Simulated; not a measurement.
# Ho2Cs2Se6Sm2, a composed functional: a self-consistent calculation at fixed positions

Program: an electronic-structure code (development build), plane waves with its own PAW datasets. The cell is a slab in vacuum. It was generated, and needn't be a real material.

## Input

Lengths are in Å, energies in eV and positions fractional. Keys for the starting density, mixing and convergence are left out.

```yaml
crystal:
  lattice:
    - [8.298778, 0.0, 0.0]
    - [1.101876, -4.027922, 0.0]
    - [0.0, 0.0, 26.1823813]
  atoms:
    - { symbol: Ho, position: [0.023732, 0.96326, 0.64851967] }
    - { symbol: Ho, position: [0.012274, 0.985948, 0.43486609] }
    - { symbol: Cs, position: [0.544516, 0.742088, 0.54258198] }
    - { symbol: Cs, position: [0.480052, 0.29236, 0.3246458] }
    - { symbol: Se, position: [0.273119, 0.350078, 0.62462902] }
    - { symbol: Se, position: [0.768922, 0.634229, 0.41199492] }
    - { symbol: Se, position: [0.79785, 0.583688, 0.67535421] }
    - { symbol: Se, position: [0.24475, 0.376347, 0.45913367] }
    - { symbol: Se, position: [0.907383, 0.050469, 0.54185494] }
    - { symbol: Se, position: [0.122163, 0.93722, 0.32885123] }
    - { symbol: Sm, position: [0.108377, 0.464681, 0.54304013] }
    - { symbol: Sm, position: [0.917335, 0.540998, 0.32844588] }
kpoints:
  mp_grid: { grid: [3, 5, 1], shift: [0.5, 0.0, 0.0] }
magnetization:
  spin_polarized: false
scf:
  occupations: { method: fermi_dirac }
  lower_state_search: "off"
hamiltonian:
  pseudopotentials: { kind: paw }
  xc: { exchange: { slater: 0.67, rpw86: 0.33 }, correlation: pbe }
efield:
  axis: 3
  dipole_correction: true
  amplitude: -0.113
basis:
  ecutwfc: 420
```

## Result

- Free energy: -81909.2128 eV per cell, -6825.7677 eV per atom (its zero depends on the PAW datasets)
- Energy extrapolated to zero smearing: -81907.6919 eV per cell
- Valence electrons: 188
- k-points at the start of the run: 8
- Spin: not polarised

Electrons near each atom are the smooth valence density's integral over a sphere (radii in Å: Ho 1.40, Cs 1.40, Se 1.40, Sm 1.40). The spheres may overlap, only waves up to 11 Å⁻¹ are summed, and the values aren't ionic charges.

| Atom | Electrons |
|---|---|
| Ho 1 | 18.87 |
| Ho 2 | 18.96 |
| Cs 3 | 6.66 |
| Cs 4 | 6.66 |
| Se 5 | 15.11 |
| Se 6 | 15.15 |
| Se 7 | 14.86 |
| Se 8 | 15.19 |
| Se 9 | 15.22 |
| Se 10 | 15.18 |
| Sm 11 | 14.13 |
| Sm 12 | 13.98 |

Long-wave Fourier components of the smooth valence density, as its integral over the cell times exp(-iG·r), in electrons:

| h k l | d, Å | Re | Im |
|---|---|---|---|
| 0 0 1 | 26.182 | -137 | -3.55 |
| 0 0 2 | 13.091 | 31.4 | 1.47 |
| 0 0 3 | 8.727 | 39.2 | 1.29 |
| 1 0 0 | 8.005 | 75.6 | -7.88 |
| 1 0 1 | 7.655 | -55.9 | 8.96 |
| 1 0 -1 | 7.655 | -54.2 | 10.4 |
| 1 0 2 | 6.829 | 5.33 | -9.97 |
| 1 0 -2 | 6.829 | 18.3 | -12.8 |
| 0 0 4 | 6.546 | -33.5 | 3.91 |
| 1 0 3 | 5.899 | 33.4 | 5.05 |
| 1 0 -3 | 5.899 | 1.71 | 10.6 |
| 0 0 5 | 5.237 | -10.3 | -14.7 |
| 1 0 4 | 5.067 | -26.4 | 4.28 |
| 1 0 -4 | 5.067 | -2.38 | -6.24 |

This state isn't known to be the ground state.
